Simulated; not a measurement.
# YSi2B2, HSE06: a self-consistent calculation at fixed positions

Program: an electronic-structure code (development build), plane waves with its own PAW datasets. The cell is a known structure type with other elements put in, then strained and with its atoms displaced. It was generated, and needn't be a real material.

## Input

Lengths are in Å, energies in eV and positions fractional. Keys for the starting density, mixing and convergence are left out.

```yaml
crystal:
  lattice:
    - [-0.029749, 3.973674, -0.015672]
    - [3.981347, -0.029749, -0.004852]
    - [1.981521, 1.990445, -4.635077]
  atoms:
    - { symbol: "Y", position: [0.950549, 0.987223, 0.011186] }
    - { symbol: Si, position: [0.382374, 0.346286, 0.234686] }
    - { symbol: Si, position: [0.641475, 0.686806, 0.672408] }
    - { symbol: B, position: [0.76778, 0.212651, 0.481602] }
    - { symbol: B, position: [0.187619, 0.724308, 0.509961] }
kpoints:
  mp_grid: { grid: [3, 3, 3], shift: [0, 0, 0] }
magnetization:
  spin_polarized: false
scf:
  occupations: { method: fermi_dirac }
hamiltonian:
  pseudopotentials: { kind: paw }
  xc: hse06
basis:
  ecutwfc: 420
```

## Result

The hybrid ran on the mesh above. Its free energy and density were then corrected to a 5×5×4 mesh, by adding the change that a PBE run showed between the two meshes.

- Free energy: -5434.0703 eV per cell, -1086.8141 eV per atom (its zero depends on the PAW datasets)
- Valence electrons: 25
- k-points at the start of the run: 14
- Spin: not polarised

Electrons near each atom are the smooth valence density's integral over a sphere (radii in Å: Y 1.40, Si 1.40, B 1.15). The spheres may overlap, only waves up to 11 Å⁻¹ are summed, and the values aren't ionic charges.

| Atom | Electrons |
|---|---|
| Y 1 | 8.85 |
| Si 2 | 3.49 |
| Si 3 | 3.85 |
| B 4 | 2.74 |
| B 5 | 2.67 |

Long-wave Fourier components of the smooth valence density, as its integral over the cell times exp(-iG·r), in electrons:

| h k l | d, Å | Re | Im |
|---|---|---|---|
| 0 0 1 | 4.625 | 2.40 | -0.95 |
| 1 0 1 | 3.661 | 3.71 | 0.99 |
| 0 1 1 | 3.660 | 3.33 | -0.56 |
| 0 1 0 | 3.653 | 4.91 | 0.72 |
| 1 0 0 | 3.640 | 4.62 | 2.31 |
| 1 -1 0 | 2.833 | 4.03 | 1.35 |
| 1 1 1 | 2.791 | 3.91 | 0.76 |
| 1 0 2 | 2.445 | 4.76 | 1.15 |
| 0 1 2 | 2.441 | 4.96 | 0.17 |
| 0 1 -1 | 2.435 | 4.75 | 0.23 |
| 1 0 -1 | 2.426 | 3.73 | 1.05 |
| 1 -1 1 | 2.420 | 5.17 | 0.40 |
| 1 -1 -1 | 2.412 | 5.31 | 0.96 |
| 1 1 2 | 2.398 | 5.23 | 1.63 |

This state isn't known to be the ground state.
